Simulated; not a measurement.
# Bi6S6Co4, a composed functional: a self-consistent calculation at fixed positions

Program: an electronic-structure code (development build), plane waves with its own PAW datasets. The cell is a known structure type with other elements put in, at an estimated volume. It was generated, and needn't be a real material.

## Input

Lengths are in Å, energies in eV and positions fractional. Keys for the starting density, mixing and convergence are left out.

```yaml
crystal:
  lattice:
    - [0.0, 4.011129, 0.0]
    - [4.011129, 0.0, 0.0]
    - [2.005564, 2.005564, -20.870816]
  atoms:
    - { symbol: Bi, position: [0.05699, 0.05699, 0.88602] }
    - { symbol: Bi, position: [0.94301, 0.94301, 0.11398] }
    - { symbol: Bi, position: [0.20865, 0.20865, 0.5827] }
    - { symbol: Bi, position: [0.79135, 0.79135, 0.4173] }
    - { symbol: Bi, position: [0.38245, 0.38245, 0.2351] }
    - { symbol: Bi, position: [0.61755, 0.61755, 0.7649] }
    - { symbol: S, position: [0.14595, 0.14595, 0.7081] }
    - { symbol: S, position: [0.85405, 0.85405, 0.2919] }
    - { symbol: S, position: [0.287, 0.287, 0.426] }
    - { symbol: S, position: [0.713, 0.713, 0.574] }
    - { symbol: S, position: [0.47748, 0.47748, 0.04504] }
    - { symbol: S, position: [0.52252, 0.52252, 0.95496] }
    - { symbol: Co, position: [0.5852, 0.0852, 0.8296] }
    - { symbol: Co, position: [0.0852, 0.5852, 0.8296] }
    - { symbol: Co, position: [0.4148, 0.9148, 0.1704] }
    - { symbol: Co, position: [0.9148, 0.4148, 0.1704] }
kpoints:
  mp_grid: { grid: [5, 5, 1], shift: [0.0, 0.0, 0.0] }
magnetization:
  spin_polarized: false
scf:
  occupations: { method: fermi_dirac }
  lower_state_search: "off"
hamiltonian:
  pseudopotentials: { kind: paw }
  xc: { exchange: pbe, correlation: lyp }
basis:
  ecutwfc: 420
```

## Result

- Free energy: -100200.1648 eV per cell, -6262.5103 eV per atom (its zero depends on the PAW datasets)
- Energy extrapolated to zero smearing: -100199.9990 eV per cell
- Valence electrons: 194
- k-points at the start of the run: 9
- Spin: not polarised

Electrons near each atom are the smooth valence density's integral over a sphere (radii in Å: Bi 1.40, S 1.32, Co 1.39). The spheres may overlap, only waves up to 11 Å⁻¹ are summed, and the values aren't ionic charges.

| Atom | Electrons |
|---|---|
| Bi 1 | 13.33 |
| Bi 2 | 13.33 |
| Bi 3 | 12.65 |
| Bi 4 | 12.65 |
| Bi 5 | 13.15 |
| Bi 6 | 13.15 |
| S 7 | 5.23 |
| S 8 | 5.23 |
| S 9 | 5.28 |
| S 10 | 5.28 |
| S 11 | 5.56 |
| S 12 | 5.56 |
| Co 13 | 17.29 |
| Co 14 | 17.29 |
| Co 15 | 17.29 |
| Co 16 | 17.29 |

Long-wave Fourier components of the smooth valence density, as its integral over the cell times exp(-iG·r), in electrons:

| h k l | d, Å | Re | Im |
|---|---|---|---|
| 0 0 1 | 20.871 | 29.5 | 0.00 |
| 0 0 2 | 10.435 | -38.9 | 0.00 |
| 0 0 3 | 6.957 | -73.1 | 0.00 |
| 0 0 4 | 5.218 | -31.8 | 0.00 |
| 0 0 5 | 4.174 | 41.4 | 0.00 |
| 0 1 0 | 3.993 | 4.59 | 0.00 |
| 0 1 1 | 3.993 | 4.59 | 0.00 |
| 1 0 0 | 3.993 | 4.59 | 0.00 |
| 1 0 1 | 3.993 | 4.59 | 0.00 |
| 0 1 2 | 3.854 | -1.05 | 0.00 |
| 0 1 -1 | 3.854 | -1.06 | 0.00 |
| 1 0 -1 | 3.854 | -1.06 | 0.00 |
| 1 0 2 | 3.854 | -1.05 | 0.00 |
| 0 1 3 | 3.615 | 17.5 | 0.00 |

This state isn't known to be the ground state.
